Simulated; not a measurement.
# Pb8F16, a composed functional: a self-consistent calculation at fixed positions

Program: an electronic-structure code (development build), plane waves with its own PAW datasets. The cell is a crystal's, with a point defect. It was generated, and needn't be a real material.

## Input

Lengths are in Å, energies in eV and positions fractional. Keys for the starting density, mixing and convergence are left out.

```yaml
crystal:
  lattice:
    - [-0.050306, 5.951622, 5.817007]
    - [8.854282, -0.010274, 2.843319]
    - [5.957819, -0.015782, -5.851531]
  atoms:
    - { symbol: Pb, position: [0.9709, 0.020463, 0.975353] }
    - { symbol: Pb, position: [0.496976, 0.99815, 0.004208] }
    - { symbol: Pb, position: [0.020895, 0.98418, 0.490352] }
    - { symbol: Pb, position: [0.035903, 0.487917, 0.258904] }
    - { symbol: Pb, position: [0.527318, 0.009196, 0.492947] }
    - { symbol: Pb, position: [0.520779, 0.483577, 0.285498] }
    - { symbol: Pb, position: [0.025741, 0.490819, 0.760529] }
    - { symbol: F, position: [0.479054, 0.520679, 0.720465] }
    - { symbol: F, position: [0.195572, 0.152956, 0.033704] }
    - { symbol: F, position: [0.755415, 0.124104, 0.044308] }
    - { symbol: F, position: [0.215677, 0.101896, 0.549158] }
    - { symbol: F, position: [0.230862, 0.625371, 0.293906] }
    - { symbol: F, position: [0.766702, 0.098646, 0.58779] }
    - { symbol: F, position: [0.788707, 0.589534, 0.348826] }
    - { symbol: F, position: [0.257954, 0.613022, 0.826062] }
    - { symbol: Pb, position: [0.721389, 0.633566, 0.786632] }
    - { symbol: F, position: [0.701722, 0.416868, 0.133225] }
    - { symbol: F, position: [0.214466, 0.396991, 0.168519] }
    - { symbol: F, position: [0.772909, 0.335957, 0.720685] }
    - { symbol: F, position: [0.766787, 0.836705, 0.457142] }
    - { symbol: F, position: [0.270703, 0.353363, 0.69372] }
    - { symbol: F, position: [0.256276, 0.900287, 0.407376] }
    - { symbol: F, position: [0.709733, 0.883522, 0.899701] }
    - { symbol: F, position: [0.239497, 0.868683, 0.917335] }
kpoints:
  mp_grid: { grid: [3, 3, 4], shift: [0.0, 0.5, 0.5] }
magnetization:
  spin_polarized: false
scf:
  occupations: { method: fermi_dirac }
  lower_state_search: "off"
hamiltonian:
  pseudopotentials: { kind: paw }
  xc: { exchange: r2scan, correlation: pbesol }
basis:
  ecutwfc: 500
```

## Result

- Free energy: -108467.9483 eV per cell, -4519.4978 eV per atom (its zero depends on the PAW datasets)
- Energy extrapolated to zero smearing: -108467.9460 eV per cell
- Valence electrons: 224
- k-points at the start of the run: 18
- Spin: not polarised

Electrons near each atom are the smooth valence density's integral over a sphere (radii in Å: Pb 1.40, F 0.96). The spheres may overlap, only waves up to 11 Å⁻¹ are summed, and the values aren't ionic charges.

| Atom | Electrons |
|---|---|
| Pb 1 | 11.89 |
| Pb 2 | 11.68 |
| Pb 3 | 11.81 |
| Pb 4 | 11.87 |
| Pb 5 | 11.90 |
| Pb 6 | 11.70 |
| Pb 7 | 11.83 |
| F 8 | 6.60 |
| F 9 | 6.74 |
| F 10 | 6.72 |
| F 11 | 6.76 |
| F 12 | 6.71 |
| F 13 | 6.75 |
| F 14 | 6.71 |
| F 15 | 6.69 |
| Pb 16 | 11.99 |
| F 17 | 6.67 |
| F 18 | 6.77 |
| F 19 | 6.76 |
| F 20 | 6.75 |
| F 21 | 6.68 |
| F 22 | 6.71 |
| F 23 | 6.72 |
| F 24 | 6.71 |

Long-wave Fourier components of the smooth valence density, as its integral over the cell times exp(-iG·r), in electrons:

| h k l | d, Å | Re | Im |
|---|---|---|---|
| 0 1 1 | 7.147 | -4.73 | 1.37 |
| 1 0 -1 | 7.066 | 10.2 | -1.63 |
| 0 1 0 | 6.770 | 0.78 | 1.27 |
| 1 1 0 | 6.767 | -6.37 | -2.37 |
| 1 0 0 | 5.945 | 7.77 | 3.04 |
| 1 -1 -1 | 5.458 | 0.17 | 6.27 |
| 0 0 1 | 5.398 | 0.71 | 7.02 |
| 0 2 1 | 4.542 | 2.14 | -13.1 |
| 1 1 -1 | 4.466 | -0.84 | 1.89 |
| 1 -1 -2 | 4.175 | 0.14 | -2.38 |
| 1 2 0 | 4.116 | 7.86 | -4.70 |
| 1 1 1 | 4.010 | 3.68 | -3.41 |
| 2 0 -1 | 4.005 | 3.62 | 8.40 |
| 1 2 1 | 3.990 | -1.36 | 8.64 |

This state isn't known to be the ground state.
